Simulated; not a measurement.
# Cl2Y2, r2SCAN: a self-consistent calculation at fixed positions

Program: an electronic-structure code (development build), plane waves with its own PAW datasets. The cell matches entry 4344519 of the Crystallography Open Database, at 0.997 times its volume per atom.

## Input

Lengths are in Å, energies in eV and positions fractional. Keys for the starting density, mixing and convergence are left out.

```yaml
crystal:
  lattice:
    - [3.748887, 0.0, 0.0]
    - [-1.874443, 3.246634, 0.0]
    - [0.0, -2.164419, 9.166654]
  atoms:
    - { symbol: Cl, position: [0.3883, 0.7766, 0.1649] }
    - { symbol: Cl, position: [0.6117, 0.2234, 0.8351] }
    - { symbol: "Y", position: [0.21683, 0.43366, 0.65049] }
    - { symbol: "Y", position: [0.78317, 0.56634, 0.34951] }
kpoints:
  mp_grid: { grid: [6, 6, 2], shift: [0.0, 0.5, 0.0] }
magnetization:
  spin_polarized: false
scf:
  occupations: { method: fermi_dirac }
  lower_state_search: "off"
hamiltonian:
  pseudopotentials: { kind: paw }
  xc: r2scan
basis:
  ecutwfc: 500
```

## Result

- Free energy: -9893.3925 eV per cell, -2473.3481 eV per atom (its zero depends on the PAW datasets)
- Energy extrapolated to zero smearing: -9893.2984 eV per cell
- Valence electrons: 36
- k-points at the start of the run: 24
- Spin: not polarised

Electrons near each atom are the smooth valence density's integral over a sphere (radii in Å: Cl 1.28, Y 1.40). The spheres may overlap, only waves up to 11 Å⁻¹ are summed, and the values aren't ionic charges.

| Atom | Electrons |
|---|---|
| Cl 1 | 6.28 |
| Cl 2 | 6.28 |
| Y 3 | 8.81 |
| Y 4 | 8.81 |

Long-wave Fourier components of the smooth valence density, as its integral over the cell times exp(-iG·r), in electrons:

| h k l | d, Å | Re | Im |
|---|---|---|---|
| 0 0 1 | 9.167 | -5.03 | 0.00 |
| 0 0 2 | 4.583 | -9.45 | 0.00 |
| 0 1 -1 | 3.224 | -3.57 | 0.00 |
| 1 0 0 | 3.224 | -3.57 | 0.00 |
| 1 -1 0 | 3.224 | -3.57 | 0.00 |
| 0 1 0 | 3.160 | -8.75 | 0.00 |
| 1 -1 1 | 3.160 | -8.75 | 0.00 |
| 1 0 -1 | 3.160 | -8.75 | 0.00 |
| 0 0 3 | 3.056 | 2.86 | 0.00 |
| 0 1 -2 | 2.936 | 0.37 | 0.00 |
| 1 0 1 | 2.936 | 0.37 | 0.00 |
| 1 -1 -1 | 2.936 | 0.37 | 0.00 |
| 0 1 1 | 2.796 | 14.2 | 0.00 |
| 1 0 -2 | 2.796 | 14.2 | 0.00 |

This state isn't known to be the ground state.
